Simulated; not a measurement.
# CB2YbNi2, r2SCAN: a self-consistent calculation at fixed positions

Program: an electronic-structure code (development build), plane waves with its own PAW datasets. The cell is a known structure type with other elements put in, at an estimated volume. It was generated, and needn't be a real material.

## Input

Lengths are in Å, energies in eV and positions fractional. Keys for the starting density, mixing and convergence are left out.

```yaml
crystal:
  lattice:
    - [0.0, 3.435334, 0.0]
    - [3.435334, 0.0, 0.0]
    - [1.717667, 1.717667, -5.058935]
  atoms:
    - { symbol: C, position: [0.0, 0.0, 0.0] }
    - { symbol: B, position: [0.1425, 0.1425, 0.715] }
    - { symbol: B, position: [0.8575, 0.8575, 0.285] }
    - { symbol: Yb, position: [0.5, 0.5, 0.0] }
    - { symbol: Ni, position: [0.75, 0.25, 0.5] }
    - { symbol: Ni, position: [0.25, 0.75, 0.5] }
kpoints:
  mp_grid: { grid: [6, 6, 4], shift: [0.5, 0.5, 0.5] }
magnetization:
  spin_polarized: false
scf:
  occupations: { method: fermi_dirac }
  lower_state_search: standard
hamiltonian:
  pseudopotentials: { kind: paw }
  xc: r2scan
basis:
  ecutwfc: 500
```

## Result

- Free energy: -26064.1445 eV per cell, -4344.0241 eV per atom (its zero depends on the PAW datasets)
- Energy extrapolated to zero smearing: -26064.0854 eV per cell
- Valence electrons: 70
- k-points at the start of the run: 42
- Spin: not polarised

Electrons near each atom are the smooth valence density's integral over a sphere (radii in Å: C 1.06, B 1.15, Yb 1.40, Ni 1.38). The spheres may overlap, only waves up to 11 Å⁻¹ are summed, and the values aren't ionic charges.

| Atom | Electrons |
|---|---|
| C 1 | 4.47 |
| B 2 | 3.62 |
| B 3 | 3.62 |
| Yb 4 | 22.23 |
| Ni 5 | 18.44 |
| Ni 6 | 18.44 |

Long-wave Fourier components of the smooth valence density, as its integral over the cell times exp(-iG·r), in electrons:

| h k l | d, Å | Re | Im |
|---|---|---|---|
| 0 0 1 | 5.059 | -9.45 | 0.00 |
| 0 1 0 | 3.253 | -12.6 | 0.00 |
| 0 1 1 | 3.253 | -12.6 | 0.00 |
| 1 0 0 | 3.253 | -12.6 | 0.00 |
| 1 0 1 | 3.253 | -12.6 | 0.00 |
| 0 0 2 | 2.530 | 39.7 | 0.00 |
| 1 1 1 | 2.429 | -6.20 | 0.00 |
| 1 -1 0 | 2.429 | -6.21 | 0.00 |
| 0 1 2 | 2.407 | -13.9 | 0.00 |
| 0 1 -1 | 2.407 | -13.9 | 0.00 |
| 1 0 2 | 2.407 | -13.9 | 0.00 |
| 1 0 -1 | 2.407 | -13.9 | 0.00 |
| 1 1 0 | 2.190 | 36.7 | 0.00 |
| 1 1 2 | 2.190 | 36.7 | 0.00 |

This state isn't known to be the ground state.
